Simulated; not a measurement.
# O4Cs2Nd2HgF2, PBE: a self-consistent calculation at fixed positions

Program: an electronic-structure code (development build), plane waves with its own PAW datasets. The cell is a stack of two films. It was generated, and needn't be a real material.

## Input

Lengths are in Å, energies in eV and positions fractional. Keys for the starting density, mixing and convergence are left out.

```yaml
crystal:
  lattice:
    - [3.777569, 0.000258, -0.017246]
    - [-1.888561, 3.241872, 0.002325]
    - [-0.078559, -0.033128, 17.190835]
  atoms:
    - { symbol: O, position: [0.673641, 0.877997, 0.074017] }
    - { symbol: O, position: [0.028437, 0.615386, 0.437327] }
    - { symbol: O, position: [0.624033, 0.949444, 0.547597] }
    - { symbol: O, position: [0.049802, 0.667175, 0.175344] }
    - { symbol: Cs, position: [0.998542, 0.598399, 0.675589] }
    - { symbol: Cs, position: [0.699402, 0.906122, 0.300204] }
    - { symbol: Nd, position: [0.269604, 0.230513, 0.113417] }
    - { symbol: Nd, position: [0.358201, 0.263435, 0.487598] }
    - { symbol: Hg, position: [0.908651, 0.069966, 0.937584] }
    - { symbol: F, position: [0.825569, 0.056711, 0.785948] }
    - { symbol: F, position: [0.11057, 0.663451, 0.883559] }
kpoints:
  mp_grid: { grid: [6, 6, 1], shift: [0.0, 0.5, 0.5] }
magnetization:
  spin_polarized: false
scf:
  occupations: { method: fermi_dirac, width: 0.0488 }
  lower_state_search: "off"
hamiltonian:
  pseudopotentials: { kind: paw }
  xc: pbe
basis:
  ecutwfc: 420
```

## Result

- Free energy: -43707.5933 eV per cell, -3973.4176 eV per atom (its zero depends on the PAW datasets)
- Energy extrapolated to zero smearing: -43707.4216 eV per cell
- Valence electrons: 104
- k-points at the start of the run: 18
- Spin: not polarised

Electrons near each atom are the smooth valence density's integral over a sphere (radii in Å: O 0.95, Cs 1.40, Nd 1.40, Hg 1.40, F 0.96). The spheres may overlap, only waves up to 11 Å⁻¹ are summed, and the values aren't ionic charges.

| Atom | Electrons |
|---|---|
| O 1 | 5.68 |
| O 2 | 5.64 |
| O 3 | 5.63 |
| O 4 | 5.64 |
| Cs 5 | 6.73 |
| Cs 6 | 6.74 |
| Nd 7 | 11.85 |
| Nd 8 | 11.69 |
| Hg 9 | 18.42 |
| F 10 | 6.64 |
| F 11 | 6.62 |

Long-wave Fourier components of the smooth valence density, as its integral over the cell times exp(-iG·r), in electrons:

| h k l | d, Å | Re | Im |
|---|---|---|---|
| 0 0 1 | 17.190 | 11.9 | 0.09 |
| 0 0 2 | 8.595 | 20.1 | 2.39 |
| 0 0 3 | 5.730 | -16.9 | 1.42 |
| 0 0 4 | 4.298 | -3.27 | 12.5 |
| 0 0 5 | 3.438 | -23.6 | 10.3 |
| 1 0 0 | 3.264 | 18.9 | 4.58 |
| 1 -1 0 | 3.264 | 4.84 | 13.8 |
| 0 1 0 | 3.242 | 16.8 | -0.91 |
| 1 0 -1 | 3.213 | 23.6 | -3.91 |
| 1 -1 -1 | 3.210 | 16.6 | 18.7 |
| 1 -1 1 | 3.203 | 0.28 | 8.54 |
| 1 0 1 | 3.201 | 7.54 | 13.5 |
| 0 1 -1 | 3.188 | 10.8 | -6.83 |
| 0 1 1 | 3.184 | 14.2 | 4.11 |

This state isn't known to be the ground state.
